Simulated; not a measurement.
# Zr2P2, PBE: a self-consistent calculation at fixed positions

Program: an electronic-structure code (development build), plane waves with its own PAW datasets. The cell is strained, with displaced atoms. It was generated, and needn't be a real material.

## Input

Lengths are in Å, energies in eV and positions fractional. Keys for the starting density, mixing and convergence are left out.

```yaml
crystal:
  lattice:
    - [-2.616669, 0.034776, 2.613771]
    - [2.516843, 0.030628, 2.513946]
    - [-0.004149, 5.131561, 0.065404]
  atoms:
    - { symbol: Zr, position: [0.054701, 0.986706, 0.054291] }
    - { symbol: Zr, position: [0.448702, 0.478744, 0.56139] }
    - { symbol: P, position: [0.005272, 0.048276, 0.490247] }
    - { symbol: P, position: [0.477104, 0.547758, 0.022755] }
kpoints:
  mp_grid: { grid: [5, 5, 4], shift: [0.5, 0.5, 0.0] }
magnetization:
  spin_polarized: false
scf:
  occupations: { method: fermi_dirac }
  lower_state_search: "off"
hamiltonian:
  pseudopotentials: { kind: paw }
  xc: pbe
basis:
  ecutwfc: 420
```

## Result

- Free energy: -9881.8605 eV per cell, -2470.4651 eV per atom (its zero depends on the PAW datasets)
- Energy extrapolated to zero smearing: -9881.8228 eV per cell
- Valence electrons: 34
- k-points at the start of the run: 51
- Spin: not polarised

Electrons near each atom are the smooth valence density's integral over a sphere (radii in Å: Zr 1.40, P 1.39). The spheres may overlap, only waves up to 11 Å⁻¹ are summed, and the values aren't ionic charges.

| Atom | Electrons |
|---|---|
| Zr 1 | 10.59 |
| Zr 2 | 10.42 |
| P 3 | 5.24 |
| P 4 | 5.23 |

Long-wave Fourier components of the smooth valence density, as its integral over the cell times exp(-iG·r), in electrons:

| h k l | d, Å | Re | Im |
|---|---|---|---|
| 0 0 1 | 5.130 | 0.12 | -0.36 |
| 1 0 0 | 3.698 | -0.01 | -5.40 |
| 0 1 0 | 3.557 | 0.07 | -0.36 |
| 1 0 1 | 3.027 | 6.85 | -4.32 |
| 1 0 -1 | 2.973 | 6.79 | 3.51 |
| 0 1 1 | 2.947 | 7.92 | -1.73 |
| 0 1 -1 | 2.900 | 6.87 | 6.21 |
| 1 -1 0 | 2.565 | 11.4 | -0.22 |
| 0 0 2 | 2.565 | 9.57 | -6.58 |
| 1 1 0 | 2.562 | 11.4 | 0.25 |
| 1 1 1 | 2.316 | -0.60 | -2.64 |
| 1 -1 1 | 2.295 | -1.09 | -2.03 |
| 1 -1 -1 | 2.294 | 0.44 | -2.23 |
| 1 1 -1 | 2.269 | 1.42 | -2.30 |

This state isn't known to be the ground state.
